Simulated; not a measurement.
# Ir2LiO6Ag3, a composed functional: a self-consistent calculation at fixed positions

Program: an electronic-structure code (development build), plane waves with its own PAW datasets. The cell is disordered. It was generated, and needn't be a real material.

## Input

Lengths are in Å, energies in eV and positions fractional. Keys for the starting density, mixing and convergence are left out.

```yaml
crystal:
  lattice:
    - [5.063836, -0.184594, 0.346284]
    - [0.964157, 5.249811, 0.182683]
    - [-0.381757, 0.309493, 6.182275]
  atoms:
    - { symbol: Ir, position: [0.566237, 0.424874, 0.597391] }
    - { symbol: Ir, position: [0.742112, 0.088927, 0.944776] }
    - { symbol: Li, position: [0.34524, 0.032687, 0.47366] }
    - { symbol: O, position: [0.782244, 0.925152, 0.405449] }
    - { symbol: O, position: [0.173687, 0.247371, 0.745255] }
    - { symbol: O, position: [0.236876, 0.663856, 0.389703] }
    - { symbol: O, position: [0.929186, 0.10599, 0.600409] }
    - { symbol: O, position: [0.293678, 0.423938, 0.954447] }
    - { symbol: O, position: [0.484648, 0.79387, 0.767595] }
    - { symbol: Ag, position: [0.99126, 0.676035, 0.713769] }
    - { symbol: Ag, position: [0.255494, 0.967766, 0.058194] }
    - { symbol: Ag, position: [0.702143, 0.576284, 0.107366] }
kpoints:
  mp_grid: { grid: [4, 4, 3], shift: [0.0, 0.0, 0.0] }
magnetization:
  spin_polarized: false
scf:
  occupations: { method: tetrahedron }
  lower_state_search: "off"
hamiltonian:
  pseudopotentials: { kind: paw }
  xc: { exchange: { pbe: 0.63, slater: 0.37 }, correlation: pbe }
basis:
  ecutwfc: 420
```

## Result

- Free energy: -49706.9109 eV per cell, -4142.2426 eV per atom (its zero depends on the PAW datasets)
- Valence electrons: 130
- k-points at the start of the run: 26
- Spin: not polarised

Electrons near each atom are the smooth valence density's integral over a sphere (radii in Å: Ir 1.40, Li 1.40, O 0.95, Ag 1.40). The spheres may overlap, only waves up to 11 Å⁻¹ are summed, and the values aren't ionic charges.

| Atom | Electrons |
|---|---|
| Ir 1 | 15.44 |
| Ir 2 | 15.56 |
| Li 3 | 2.91 |
| O 4 | 5.27 |
| O 5 | 5.37 |
| O 6 | 5.35 |
| O 7 | 5.37 |
| O 8 | 5.31 |
| O 9 | 5.39 |
| Ag 10 | 17.99 |
| Ag 11 | 17.99 |
| Ag 12 | 17.85 |

Long-wave Fourier components of the smooth valence density, as its integral over the cell times exp(-iG·r), in electrons:

| h k l | d, Å | Re | Im |
|---|---|---|---|
| 0 0 1 | 6.186 | 17.1 | 22.1 |
| 0 1 0 | 5.269 | -1.08 | 12.5 |
| 1 0 0 | 5.024 | -1.83 | 9.30 |
| 0 1 1 | 4.162 | 17.3 | -5.23 |
| 1 1 0 | 3.936 | 10.3 | -2.16 |
| 1 0 -1 | 3.911 | -4.05 | -9.63 |
| 1 0 1 | 3.889 | -4.14 | 9.26 |
| 0 1 -1 | 3.876 | 7.86 | 4.41 |
| 1 1 1 | 3.397 | -25.1 | -18.8 |
| 1 -1 0 | 3.396 | 7.07 | -17.1 |
| 1 1 -1 | 3.249 | 10.7 | -14.6 |
| 0 0 2 | 3.093 | 12.7 | -21.6 |
| 1 -1 -1 | 3.042 | 0.61 | -1.81 |
| 1 -1 1 | 2.915 | -5.44 | -6.60 |

This state isn't known to be the ground state.
